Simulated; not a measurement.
# Ru2CaC2O6, r2SCAN with spin-orbit coupling: a self-consistent calculation at fixed positions

Program: an electronic-structure code (development build), plane waves with its own PAW datasets. The cell is a known structure type with other elements put in, at an estimated volume. It was generated, and needn't be a real material.

## Input

Lengths are in Å, energies in eV and positions fractional. Keys for the starting density, mixing and convergence are left out.

```yaml
crystal:
  lattice:
    - [2.354862, 4.078739, 0.0]
    - [-2.354862, 4.078739, 0.0]
    - [0.0, -2.719157, 5.295837]
  atoms:
    - { symbol: Ru, position: [0.20927, 0.20927, 0.62781] }
    - { symbol: Ru, position: [0.79073, 0.79073, 0.37219] }
    - { symbol: Ca, position: [0.0, 0.0, 0.0] }
    - { symbol: C, position: [0.58831, 0.58831, 0.76493] }
    - { symbol: C, position: [0.41169, 0.41169, 0.23507] }
    - { symbol: O, position: [0.72528, 0.312, 0.76256] }
    - { symbol: O, position: [0.72528, 0.72528, 0.76256] }
    - { symbol: O, position: [0.312, 0.72528, 0.76256] }
    - { symbol: O, position: [0.27472, 0.688, 0.23744] }
    - { symbol: O, position: [0.688, 0.27472, 0.23744] }
    - { symbol: O, position: [0.27472, 0.27472, 0.23744] }
kpoints:
  mp_grid: { grid: [5, 5, 4], shift: [0.0, 0.0, 0.5] }
magnetization:
  noncollinear: true
  spin_orbit: true
scf:
  occupations: { method: fermi_dirac }
hamiltonian:
  pseudopotentials: { kind: paw_fr }
  xc: r2scan
basis:
  ecutwfc: 500
```

## Result

- Free energy: -17487.0599 eV per cell, -1589.7327 eV per atom (its zero depends on the PAW datasets)
- Energy extrapolated to zero smearing: -17486.9161 eV per cell
- Valence electrons: 86
- k-points at the start of the run: 30
- Spin: spinor wavefunctions, with every site's spin moment under 0.01 μB

Electrons near each atom are the smooth valence density's integral over a sphere (radii in Å: Ru 1.40, Ca 1.40, C 1.06, O 0.95). The spheres may overlap, only waves up to 11 Å⁻¹ are summed, and the values aren't ionic charges.

| Atom | Electrons |
|---|---|
| Ru 1 | 14.78 |
| Ru 2 | 14.78 |
| Ca 3 | 9.65 |
| C 4 | 8.38 |
| C 5 | 8.38 |
| O 6 | 6.36 |
| O 7 | 6.36 |
| O 8 | 6.36 |
| O 9 | 6.36 |
| O 10 | 6.36 |
| O 11 | 6.36 |

Long-wave Fourier components of the smooth valence density, as its integral over the cell times exp(-iG·r), in electrons:

| h k l | d, Å | Re | Im |
|---|---|---|---|
| 0 0 1 | 5.296 | -7.36 | 0.00 |
| 0 1 0 | 3.951 | 1.56 | 0.00 |
| 1 0 0 | 3.951 | 1.56 | 0.00 |
| 1 1 -1 | 3.951 | 1.56 | 0.00 |
| 0 1 -1 | 3.628 | -1.02 | 0.00 |
| 1 0 -1 | 3.628 | -1.02 | 0.00 |
| 1 1 0 | 3.628 | -1.02 | 0.00 |
| 0 1 1 | 2.846 | 3.13 | 0.00 |
| 1 0 1 | 2.846 | 3.13 | 0.00 |
| 1 1 -2 | 2.846 | 3.13 | 0.00 |
| 0 0 2 | 2.648 | -23.5 | 0.00 |
| 1 1 1 | 2.507 | 30.1 | 0.00 |
| 0 1 -2 | 2.507 | 30.1 | 0.00 |
| 1 0 -2 | 2.507 | 30.1 | 0.00 |

A later search on this cell and these settings reached a lower state, so the state above isn't the ground state.
